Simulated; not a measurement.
# O4K2F2S2, r2SCAN: a self-consistent calculation at fixed positions

Program: an electronic-structure code (development build), plane waves with its own PAW datasets. The cell matches entry 1521393 of the Crystallography Open Database, at 0.992 times its volume per atom.

## Input

Lengths are in Å, energies in eV and positions fractional. Keys for the starting density, mixing and convergence are left out.

```yaml
crystal:
  lattice:
    - [6.944007, 0.0, 0.0]
    - [0.0, 5.648364, 0.0]
    - [-1.414844, 0.0, 4.425293]
  atoms:
    - { symbol: O, position: [0.6891, 0.0363, 0.3323] }
    - { symbol: O, position: [0.3109, 0.5363, 0.6677] }
    - { symbol: O, position: [0.3109, 0.9637, 0.6677] }
    - { symbol: O, position: [0.6891, 0.4637, 0.3323] }
    - { symbol: K, position: [0.2894, 0.25, 0.1517] }
    - { symbol: K, position: [0.7106, 0.75, 0.8483] }
    - { symbol: F, position: [0.8814, 0.25, 0.7818] }
    - { symbol: F, position: [0.1186, 0.75, 0.2182] }
    - { symbol: S, position: [0.8278, 0.25, 0.4245] }
    - { symbol: S, position: [0.1722, 0.75, 0.5755] }
kpoints:
  mp_grid: { grid: [3, 3, 4], shift: [0.0, 0.0, 0.5] }
magnetization:
  spin_polarized: false
scf:
  occupations: { method: fermi_dirac }
  lower_state_search: "off"
hamiltonian:
  pseudopotentials: { kind: paw }
  xc: r2scan
basis:
  ecutwfc: 500
```

## Result

- Free energy: -8792.6147 eV per cell, -879.2615 eV per atom (its zero depends on the PAW datasets)
- Energy extrapolated to zero smearing: -8792.6147 eV per cell
- Valence electrons: 68
- k-points at the start of the run: 12
- Spin: not polarised

Electrons near each atom are the smooth valence density's integral over a sphere (radii in Å: O 0.95, K 1.40, F 0.96, S 1.32). The spheres may overlap, only waves up to 11 Å⁻¹ are summed, and the values aren't ionic charges.

| Atom | Electrons |
|---|---|
| O 1 | 5.87 |
| O 2 | 5.87 |
| O 3 | 5.87 |
| O 4 | 5.87 |
| K 5 | 7.82 |
| K 6 | 7.82 |
| F 7 | 6.85 |
| F 8 | 6.85 |
| S 9 | 8.01 |
| S 10 | 8.01 |

Long-wave Fourier components of the smooth valence density, as its integral over the cell times exp(-iG·r), in electrons:

| h k l | d, Å | Re | Im |
|---|---|---|---|
| 1 0 0 | 6.614 | 1.91 | 0.00 |
| 0 0 1 | 4.425 | -7.23 | 0.00 |
| 1 0 -1 | 4.339 | -1.02 | 0.00 |
| 1 1 0 | 4.295 | 6.51 | 0.00 |
| 1 -1 0 | 4.295 | -6.51 | 0.00 |
| 0 1 1 | 3.483 | -4.60 | 0.00 |
| 0 1 -1 | 3.483 | 4.60 | 0.00 |
| 1 1 -1 | 3.441 | -21.8 | 0.00 |
| 1 -1 -1 | 3.441 | 21.8 | 0.00 |
| 2 0 0 | 3.307 | -25.2 | 0.00 |
| 1 0 1 | 3.249 | 2.71 | 0.00 |
| 2 0 -1 | 3.148 | 19.5 | 0.00 |
| 2 1 0 | 2.854 | 15.9 | 0.00 |
| 2 -1 0 | 2.854 | -15.9 | 0.00 |

This state isn't known to be the ground state.
